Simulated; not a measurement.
# F2S2Pr2, a composed functional +U: a self-consistent calculation at fixed positions

Program: an electronic-structure code (development build), plane waves with its own PAW datasets. The cell is a slab in vacuum. It was generated, and needn't be a real material.

## Input

Lengths are in Å, energies in eV and positions fractional. Keys for the starting density, mixing and convergence are left out.

```yaml
crystal:
  lattice:
    - [6.871962, 0.0, 0.0]
    - [-0.00809, 5.560871, 0.0]
    - [0.0, 0.0, 18.46766991]
  atoms:
    - { symbol: F, position: [0.998205, 0.617576, 0.46132187] }
    - { symbol: F, position: [0.007238, 0.122857, 0.4602638] }
    - { symbol: S, position: [0.646889, 0.861917, 0.53852698] }
    - { symbol: S, position: [0.342549, 0.374242, 0.53870242] }
    - { symbol: Pr, position: [0.230252, 0.873807, 0.53847502], spin: 2.0 }
    - { symbol: Pr, position: [0.764514, 0.375603, 0.5397362], spin: -2.0 }
kpoints:
  mp_grid: { grid: [3, 3, 1], shift: [0.0, 0.0, 0.0] }
magnetization:
  spin_polarized: true
scf:
  occupations: { method: fermi_dirac, width: 0.0108 }
hamiltonian:
  pseudopotentials: { kind: paw }
  xc: { exchange: r2scan, correlation: pbesol }
  hubbard:
    projectors: all-electron-ortho-atomic
    sites: [{ species: Pr, l: f, u_eff: 3.9 }]
efield:
  axis: 3
  dipole_correction: true
  amplitude: -0.175
basis:
  ecutwfc: 500
```

## Result

- Free energy: -17365.3961 eV per cell, -2894.2327 eV per atom (its zero depends on the PAW datasets)
- Energy extrapolated to zero smearing: -17365.3961 eV per cell
- Valence electrons: 52
- k-points at the start of the run: 5
- Spin: collinear
- Total spin moment of the cell: about 0.0 μB

Electrons near each atom are the smooth valence density's integral over a sphere (radii in Å: F 0.96, S 1.32, Pr 1.40). The spheres may overlap, only waves up to 11 Å⁻¹ are summed, and the values aren't ionic charges. The spin moments are the program's own, from other spheres that don't overlap.

| Atom | Electrons | Spin moment, μB |
|---|---|---|
| F 1 | 6.68 | 0.00 |
| F 2 | 6.68 | 0.00 |
| S 3 | 5.33 | 0.01 |
| S 4 | 5.32 | -0.01 |
| Pr 5 | 10.17 | 1.97 |
| Pr 6 | 10.16 | -1.98 |

Long-wave Fourier components of the smooth valence density, as the integral over the cell of the density times exp(-iG·r), in electrons:

| h k l | d, Å | Re | Im |
|---|---|---|---|
| 0 0 1 | 18.468 | -49.5 | 5.37 |
| 0 0 2 | 9.234 | 42.5 | -9.41 |
| 1 0 0 | 6.872 | 9.64 | -0.42 |
| 1 0 1 | 6.441 | -9.47 | -4.15 |
| 1 0 -1 | 6.441 | -9.32 | 4.99 |
| 0 0 3 | 6.156 | -32.5 | 11.3 |
| 0 1 0 | 5.561 | -0.51 | 0.18 |
| 1 0 2 | 5.513 | 8.78 | 8.07 |
| 1 0 -2 | 5.513 | 8.49 | -8.88 |
| 0 1 1 | 5.325 | 0.38 | -0.33 |
| 0 1 -1 | 5.325 | 0.58 | -0.05 |
| 0 1 2 | 4.764 | -0.21 | 0.46 |
| 0 1 -2 | 4.764 | -0.58 | -0.03 |
| 0 0 4 | 4.617 | 21.6 | -11.1 |

This state isn't known to be the ground state. An open f shell has many self-consistent states, and a run often ends in a higher one.
